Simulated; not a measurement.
# Ag2Si2B, PBE: a self-consistent calculation at fixed positions

Program: an electronic-structure code (development build), plane waves with its own PAW datasets. The cell is a crystal's, with a point defect. It was generated, and needn't be a real material.

## Input

Lengths are in Å, energies in eV and positions fractional. Keys for the starting density, mixing and convergence are left out.

```yaml
crystal:
  lattice:
    - [-0.033085, 4.117134, -0.091531]
    - [3.752412, -0.033085, -0.041087]
    - [1.908818, 2.151527, -4.793119]
  atoms:
    - { symbol: Ag, position: [0.400481, 0.391654, 0.226384] }
    - { symbol: Si, position: [0.599684, 0.619805, 0.780312] }
    - { symbol: Si, position: [0.744254, 0.262814, 0.496292] }
    - { symbol: Ag, position: [0.255413, 0.747758, 0.505343] }
    - { symbol: B, position: [0.997318, 0.986407, 0.997387] }
kpoints:
  mp_grid: { grid: [5, 5, 4], shift: [0.5, 0.5, 0.0] }
magnetization:
  spin_polarized: false
scf:
  occupations: { method: fermi_dirac, width: 0.0186 }
  lower_state_search: "off"
hamiltonian:
  pseudopotentials: { kind: paw }
  xc: pbe
basis:
  ecutwfc: 420
```

## Result

- Free energy: -16600.5368 eV per cell, -3320.1074 eV per atom (its zero depends on the PAW datasets)
- Energy extrapolated to zero smearing: -16600.5358 eV per cell
- Valence electrons: 49
- k-points at the start of the run: 51
- Spin: not polarised

Electrons near each atom are the smooth valence density's integral over a sphere (radii in Å: Ag 1.40, Si 1.40, B 1.15). The spheres may overlap, only waves up to 11 Å⁻¹ are summed, and the values aren't ionic charges.

| Atom | Electrons |
|---|---|
| Ag 1 | 18.92 |
| Si 2 | 4.06 |
| Si 3 | 3.73 |
| Ag 4 | 18.71 |
| B 5 | 2.06 |

Long-wave Fourier components of the smooth valence density, as its integral over the cell times exp(-iG·r), in electrons:

| h k l | d, Å | Re | Im |
|---|---|---|---|
| 0 0 1 | 4.722 | -13.3 | -12.8 |
| 1 0 1 | 3.836 | -8.70 | 21.9 |
| 1 0 0 | 3.710 | -11.9 | -19.9 |
| 0 1 1 | 3.513 | -10.2 | -3.73 |
| 0 1 0 | 3.461 | -10.6 | 4.79 |
| 1 -1 0 | 2.796 | 1.03 | -0.14 |
| 1 1 1 | 2.748 | 0.93 | -0.61 |
| 1 0 2 | 2.557 | 6.70 | -2.06 |
| 1 0 -1 | 2.447 | 5.88 | 1.13 |
| 0 1 2 | 2.438 | 7.35 | 18.5 |
| 1 1 2 | 2.425 | 12.0 | -10.8 |
| 1 -1 1 | 2.422 | 12.6 | -10.8 |
| 1 -1 -1 | 2.391 | 13.6 | 9.51 |
| 0 1 -1 | 2.386 | 6.65 | -18.4 |

This state isn't known to be the ground state.
